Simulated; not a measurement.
# Ag6O4Zr2, LDA: a self-consistent calculation at fixed positions

Program: an electronic-structure code (development build), plane waves with its own PAW datasets. The cell is a known structure type with other elements put in, at an estimated volume. It was generated, and needn't be a real material.

## Input

Lengths are in Å, energies in eV and positions fractional. Keys for the starting density, mixing and convergence are left out.

```yaml
crystal:
  lattice:
    - [0.0, 0.0, 5.76949]
    - [6.053202, 0.0, 0.0]
    - [3.026601, 5.038425, -2.884745]
  atoms:
    - { symbol: Ag, position: [0.5, 0.0, 0.5] }
    - { symbol: Ag, position: [0.0, 0.0, 0.5] }
    - { symbol: Ag, position: [0.0, 0.5, 0.5] }
    - { symbol: Ag, position: [0.5, 0.5, 0.5] }
    - { symbol: O, position: [0.0945, 0.2323, 0.189] }
    - { symbol: O, position: [0.9055, 0.7677, 0.811] }
    - { symbol: O, position: [0.4055, 0.4213, 0.811] }
    - { symbol: O, position: [0.5945, 0.5787, 0.189] }
    - { symbol: Ag, position: [0.0, 0.0, 0.0] }
    - { symbol: Ag, position: [0.5, 0.0, 0.0] }
    - { symbol: Zr, position: [0.25, 0.5, 0.0] }
    - { symbol: Zr, position: [0.75, 0.5, 0.0] }
kpoints:
  mp_grid: { grid: [4, 4, 4], shift: [0.0, 0.0, 0.0] }
magnetization:
  spin_polarized: false
scf:
  occupations: { method: methfessel_paxton, width: 0.1419 }
  lower_state_search: "off"
hamiltonian:
  pseudopotentials: { kind: paw }
  xc: lda
basis:
  ecutwfc: 420
```

## Result

- Free energy: -55122.2040 eV per cell, -4593.5170 eV per atom (its zero depends on the PAW datasets)
- Energy extrapolated to zero smearing: -55122.2051 eV per cell
- Valence electrons: 162
- k-points at the start of the run: 18
- Spin: not polarised

Electrons near each atom are the smooth valence density's integral over a sphere (radii in Å: Ag 1.40, O 0.95, Zr 1.40). The spheres may overlap, only waves up to 11 Å⁻¹ are summed, and the values aren't ionic charges.

| Atom | Electrons |
|---|---|
| Ag 1 | 18.16 |
| Ag 2 | 18.16 |
| Ag 3 | 18.16 |
| Ag 4 | 18.16 |
| O 5 | 5.78 |
| O 6 | 5.78 |
| O 7 | 5.78 |
| O 8 | 5.78 |
| Ag 9 | 18.09 |
| Ag 10 | 18.09 |
| Zr 11 | 10.75 |
| Zr 12 | 10.75 |

Long-wave Fourier components of the smooth valence density, as its integral over the cell times exp(-iG·r), in electrons:

| h k l | d, Å | Re | Im |
|---|---|---|---|
| 0 1 0 | 5.189 | 6.25 | 0.00 |
| 0 1 1 | 5.189 | 6.25 | 0.00 |
| 0 0 1 | 5.038 | -6.54 | 0.00 |
| 1 1 1 | 3.215 | -14.9 | 0.00 |
| 1 1 -1 | 3.215 | 14.9 | 0.00 |
| 1 -1 0 | 3.215 | 14.9 | 0.00 |
| 1 -1 -2 | 3.215 | -14.9 | 0.00 |
| 0 2 1 | 3.027 | -23.2 | 0.00 |
| 0 1 2 | 2.937 | 14.9 | 0.00 |
| 0 1 -1 | 2.937 | 14.9 | 0.00 |
| 2 0 -1 | 2.885 | -18.4 | 0.00 |
| 0 2 0 | 2.595 | 73.8 | 0.00 |
| 0 2 2 | 2.595 | 73.8 | 0.00 |
| 1 2 0 | 2.590 | -7.39 | 0.00 |

This state isn't known to be the ground state.
